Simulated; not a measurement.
# Se2NaLa, a composed functional: a self-consistent calculation at fixed positions

Program: an electronic-structure code (development build), plane waves with its own PAW datasets. The cell is a known structure type with other elements put in, then strained and with its atoms displaced. It was generated, and needn't be a real material.

## Input

Lengths are in Å, energies in eV and positions fractional. Keys for the starting density, mixing and convergence are left out.

```yaml
crystal:
  lattice:
    - [3.981226, 0.02799, -0.033185]
    - [-1.966373, 3.533247, 0.054662]
    - [-2.044207, 1.250115, 7.24929]
  atoms:
    - { symbol: Se, position: [0.246816, 0.712441, 0.800837] }
    - { symbol: Se, position: [0.759256, 0.331513, 0.213782] }
    - { symbol: Na, position: [0.604979, 0.548553, 0.494074] }
    - { symbol: La, position: [0.98181, 0.040754, 0.979739] }
kpoints:
  mp_grid: { grid: [3, 3, 2], shift: [0, 0, 0] }
magnetization:
  spin_polarized: false
scf:
  occupations: { method: fermi_dirac }
hamiltonian:
  pseudopotentials: { kind: paw }
  xc: { preset: r2scan0, exx: 0.148 }
basis:
  ecutwfc: 500
```

## Result

The hybrid ran on the mesh above. Its free energy and density were then corrected to a 5×5×3 mesh, by adding the change that an r2SCAN run showed between the two meshes.

- Free energy: -18714.8077 eV per cell, -4678.7019 eV per atom (its zero depends on the PAW datasets)
- Valence electrons: 52
- k-points at the start of the run: 10
- Spin: not polarised

Electrons near each atom are the smooth valence density's integral over a sphere (radii in Å: Se 1.40, Na 1.40, La 1.40). The spheres may overlap, only waves up to 11 Å⁻¹ are summed, and the values aren't ionic charges.

| Atom | Electrons |
|---|---|
| Se 1 | 15.45 |
| Se 2 | 15.24 |
| Na 3 | 8.19 |
| La 4 | 8.44 |

Long-wave Fourier components of the smooth valence density, as the integral over the cell of the density times exp(-iG·r), in electrons:

| h k l | d, Å | Re | Im |
|---|---|---|---|
| 0 0 1 | 7.218 | 8.62 | 0.37 |
| 0 0 2 | 3.609 | -8.67 | 3.81 |
| 0 1 0 | 3.487 | -10.6 | 2.05 |
| 1 0 0 | 3.446 | 0.32 | 4.85 |
| 1 -1 -1 | 3.421 | -0.26 | 4.12 |
| 0 1 1 | 3.393 | -11.7 | 1.84 |
| 1 0 -1 | 3.328 | -12.3 | -5.12 |
| 1 -1 0 | 3.263 | -11.0 | -3.32 |
| 1 -1 -2 | 2.944 | 30.7 | 2.14 |
| 0 1 -1 | 2.937 | 26.9 | -5.22 |
| 1 0 1 | 2.929 | 30.1 | -4.28 |
| 0 1 2 | 2.774 | -6.30 | 2.28 |
| 1 0 -2 | 2.724 | -12.7 | 3.01 |
| 1 -1 1 | 2.666 | -14.7 | 2.67 |

This state isn't known to be the ground state.
